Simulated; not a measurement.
# Ba2CaWO6, PBE with spin-orbit coupling: a self-consistent calculation at fixed positions

Program: an electronic-structure code (development build), plane waves with its own PAW datasets. The cell is a known structure type with other elements put in, then strained and with its atoms displaced. It was generated, and needn't be a real material.

## Input

Lengths are in Å, energies in eV and positions fractional. Keys for the starting density, mixing and convergence are left out.

```yaml
crystal:
  lattice:
    - [0.004943, 4.215665, 4.208224]
    - [4.213339, 0.001338, 4.211829]
    - [4.209812, 4.215743, 0.004865]
  atoms:
    - { symbol: Ba, position: [0.244244, 0.252164, 0.246125] }
    - { symbol: Ba, position: [0.741734, 0.763555, 0.741938] }
    - { symbol: Ca, position: [0.999114, 0.014901, 0.99765] }
    - { symbol: W, position: [0.501975, 0.505574, 0.50355] }
    - { symbol: O, position: [0.721804, 0.277192, 0.273602] }
    - { symbol: O, position: [0.266023, 0.737012, 0.273369] }
    - { symbol: O, position: [0.263018, 0.727682, 0.71874] }
    - { symbol: O, position: [0.702397, 0.276471, 0.732523] }
    - { symbol: O, position: [0.281266, 0.289559, 0.745217] }
    - { symbol: O, position: [0.719779, 0.747419, 0.262062] }
kpoints:
  mp_grid: { grid: [4, 4, 4], shift: [0.0, 0.0, 0.0] }
magnetization:
  noncollinear: true
  spin_orbit: true
scf:
  occupations: { method: fermi_dirac, width: 0.0341 }
hamiltonian:
  pseudopotentials: { kind: paw_fr }
  xc: pbe
basis:
  ecutwfc: 420
```

## Result

- Free energy: -27552.0806 eV per cell, -2755.2081 eV per atom (its zero depends on the PAW datasets)
- Energy extrapolated to zero smearing: -27552.0806 eV per cell
- Valence electrons: 80
- k-points at the start of the run: 36
- Spin: spinor wavefunctions, with every site's spin moment under 0.01 μB

Electrons near each atom are the smooth valence density's integral over a sphere (radii in Å: Ba 1.40, Ca 1.40, W 1.40, O 0.95). The spheres may overlap, only waves up to 11 Å⁻¹ are summed, and the values aren't ionic charges.

| Atom | Electrons |
|---|---|
| Ba 1 | 7.35 |
| Ba 2 | 7.35 |
| Ca 3 | 8.71 |
| W 4 | 13.96 |
| O 5 | 5.74 |
| O 6 | 5.72 |
| O 7 | 5.78 |
| O 8 | 5.81 |
| O 9 | 5.80 |
| O 10 | 5.73 |

Long-wave Fourier components of the smooth valence density, as the integral over the cell of the density times exp(-iG·r), in electrons:

| h k l | d, Å | Re | Im |
|---|---|---|---|
| 1 1 1 | 4.866 | -10.2 | 0.31 |
| 0 1 0 | 4.864 | -6.77 | -0.07 |
| 0 0 1 | 4.859 | -6.72 | 0.23 |
| 1 0 0 | 4.859 | -8.50 | -0.13 |
| 1 0 1 | 4.215 | 16.7 | -1.42 |
| 0 1 1 | 4.209 | 16.6 | -3.19 |
| 1 1 0 | 4.208 | 16.8 | 1.14 |
| 1 1 2 | 2.979 | 11.1 | -2.84 |
| 1 2 1 | 2.979 | 11.8 | -0.04 |
| 2 1 1 | 2.978 | 12.1 | 0.53 |
| 1 -1 0 | 2.978 | 11.2 | 0.61 |
| 0 1 -1 | 2.977 | 10.8 | -0.60 |
| 1 0 -1 | 2.973 | 11.0 | 0.76 |
| 2 1 2 | 2.542 | -1.97 | 1.14 |

This state isn't known to be the ground state.
